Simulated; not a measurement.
# Pd5Tl, r2SCAN with spin-orbit coupling: a self-consistent calculation at fixed positions

Program: an electronic-structure code (development build), plane waves with its own PAW datasets. The cell is a known structure type with other elements put in, at an estimated volume. It was generated, and needn't be a real material.

## Input

Lengths are in Å, energies in eV and positions fractional. Keys for the starting density, mixing and convergence are left out.

```yaml
crystal:
  lattice:
    - [5.217371, 0.0, 0.0]
    - [-2.608686, 4.518379, 0.0]
    - [0.0, 0.0, 4.02897]
  atoms:
    - { symbol: Pd, position: [0.3333, 0.6667, 0.0], spin: 1, spin_axis: [0.0, 0.0, 1.0] }
    - { symbol: Pd, position: [0.6666, 0.3333, 0.0], spin: 1, spin_axis: [0.0, 0.0, 1.0] }
    - { symbol: Pd, position: [0.5, 0.0, 0.5], spin: 1, spin_axis: [0.0, 0.0, 1.0] }
    - { symbol: Pd, position: [0.5, 0.5, 0.5], spin: 1, spin_axis: [0.0, 0.0, 1.0] }
    - { symbol: Pd, position: [0.0, 0.5, 0.5], spin: 1, spin_axis: [0.0, 0.0, 1.0] }
    - { symbol: Tl, position: [0.0, 0.0, 0.0] }
kpoints:
  mp_grid: { grid: [4, 4, 5], shift: [0.0, 0.0, 0.0] }
magnetization:
  noncollinear: true
  spin_orbit: true
scf:
  occupations: { method: fermi_dirac }
hamiltonian:
  pseudopotentials: { kind: paw_fr }
  xc: r2scan
basis:
  ecutwfc: 500
```

## Result

- Free energy: -46316.6120 eV per cell, -7719.4353 eV per atom (its zero depends on the PAW datasets)
- Energy extrapolated to zero smearing: -46316.5586 eV per cell
- Valence electrons: 103
- k-points at the start of the run: 30
- Spin: spinor wavefunctions, with every site's spin moment under 0.01 μB

Electrons near each atom are the smooth valence density's integral over a sphere (radii in Å: Pd 1.40, Tl 1.40). The spheres may overlap, only waves up to 11 Å⁻¹ are summed, and the values aren't ionic charges.

| Atom | Electrons |
|---|---|
| Pd 1 | 17.68 |
| Pd 2 | 17.68 |
| Pd 3 | 17.70 |
| Pd 4 | 17.70 |
| Pd 5 | 17.70 |
| Tl 6 | 11.24 |

Long-wave Fourier components of the smooth valence density, as its integral over the cell times exp(-iG·r), in electrons:

| h k l | d, Å | Re | Im |
|---|---|---|---|
| 0 1 0 | 4.518 | -19.8 | 0.00 |
| 1 0 0 | 4.518 | -19.8 | 0.00 |
| 1 -1 0 | 4.518 | -19.8 | 0.00 |
| 0 0 1 | 4.029 | -5.12 | 0.00 |
| 0 1 1 | 3.007 | 6.92 | 0.00 |
| 0 1 -1 | 3.007 | 6.92 | 0.00 |
| 1 0 1 | 3.007 | 6.91 | 0.00 |
| 1 0 -1 | 3.007 | 6.91 | 0.00 |
| 1 -1 1 | 3.007 | 6.91 | 0.00 |
| 1 -1 -1 | 3.007 | 6.91 | 0.00 |
| 1 1 0 | 2.609 | 16.0 | 0.01 |
| 1 -2 0 | 2.609 | 16.0 | 0.01 |
| 2 -1 0 | 2.609 | 16.0 | 0.01 |
| 0 2 0 | 2.259 | 22.2 | 0.00 |

This state isn't known to be the ground state.
